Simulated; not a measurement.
# Si4Nd2Ni4, PBE: a self-consistent calculation at fixed positions

Program: an electronic-structure code (development build), plane waves with its own PAW datasets. The cell matches entry 1526937 of the Crystallography Open Database, at 1.045 times its volume per atom.

## Input

Lengths are in Å, energies in eV and positions fractional. Keys for the starting density, mixing and convergence are left out.

```yaml
crystal:
  lattice:
    - [0.0, 0.0, 9.74539395]
    - [4.08772746, 0.0, 0.0]
    - [0.0, 4.08772746, 0.0]
  atoms:
    - { symbol: Si, position: [0.372, 0.0, 0.0] }
    - { symbol: Si, position: [0.872, 0.5, 0.5] }
    - { symbol: Si, position: [0.128, 0.5, 0.5] }
    - { symbol: Si, position: [0.628, 0.0, 0.0] }
    - { symbol: Nd, position: [0.0, 0.0, 0.0], spin: 3.0 }
    - { symbol: Nd, position: [0.5, 0.5, 0.5], spin: -3.0 }
    - { symbol: Ni, position: [0.25, 0.5, 0.0], spin: 2.0 }
    - { symbol: Ni, position: [0.75, 0.0, 0.5], spin: -2.0 }
    - { symbol: Ni, position: [0.25, 0.0, 0.5], spin: 2.0 }
    - { symbol: Ni, position: [0.75, 0.5, 0.0], spin: -2.0 }
kpoints:
  mp_grid: { grid: [2, 5, 5], shift: [0.5, 0.5, 0.5] }
magnetization:
  spin_polarized: true
scf:
  occupations: { method: fermi_dirac, width: 0.0103 }
hamiltonian:
  pseudopotentials: { kind: paw }
  xc: pbe
basis:
  ecutwfc: 420
```

## Result

- Free energy: -40571.6240 eV per cell, -4057.1624 eV per atom (its zero depends on the PAW datasets)
- Energy extrapolated to zero smearing: -40571.6215 eV per cell
- Valence electrons: 116
- k-points at the start of the run: 25 (the crystal's symmetry wasn't imposed)
- Spin: collinear
- Total spin moment of the cell: about 0.0 μB

Electrons near each atom are the smooth valence density's integral over a sphere (radii in Å: Si 1.40, Nd 1.40, Ni 1.38). The spheres may overlap, only waves up to 11 Å⁻¹ are summed, and the values aren't ionic charges. The spin moments are the program's own, from other spheres that don't overlap.

| Atom | Electrons | Spin moment, μB |
|---|---|---|
| Si 1 | 3.55 | 0.00 |
| Si 2 | 3.55 | 0.00 |
| Si 3 | 3.55 | 0.00 |
| Si 4 | 3.55 | 0.00 |
| Nd 5 | 11.57 | 3.14 |
| Nd 6 | 11.57 | -3.14 |
| Ni 7 | 17.80 | 0.01 |
| Ni 8 | 17.80 | -0.01 |
| Ni 9 | 17.80 | 0.01 |
| Ni 10 | 17.80 | -0.01 |

Long-wave Fourier components of the smooth valence density, as its integral over the cell times exp(-iG·r), in electrons:

| h k l | d, Å | Re | Im |
|---|---|---|---|
| 2 0 0 | 4.873 | -44.3 | 0.00 |
| 1 0 1 | 3.769 | 11.7 | 0.00 |
| 1 0 -1 | 3.769 | 11.8 | 0.00 |
| 1 1 0 | 3.769 | 11.8 | 0.00 |
| 1 -1 0 | 3.769 | 11.8 | 0.00 |
| 0 1 1 | 2.890 | -37.4 | 0.00 |
| 0 1 -1 | 2.890 | -37.4 | 0.00 |
| 3 0 1 | 2.543 | 12.1 | 0.00 |
| 3 0 -1 | 2.543 | 12.0 | 0.00 |
| 3 1 0 | 2.543 | 12.1 | 0.00 |
| 3 -1 0 | 2.543 | 12.1 | 0.00 |
| 2 1 1 | 2.486 | 58.8 | 0.00 |
| 2 1 -1 | 2.486 | 58.8 | 0.00 |
| 2 -1 1 | 2.486 | 58.8 | 0.00 |

This state isn't known to be the ground state. An open f shell has many self-consistent states, and a run often ends in a higher one.
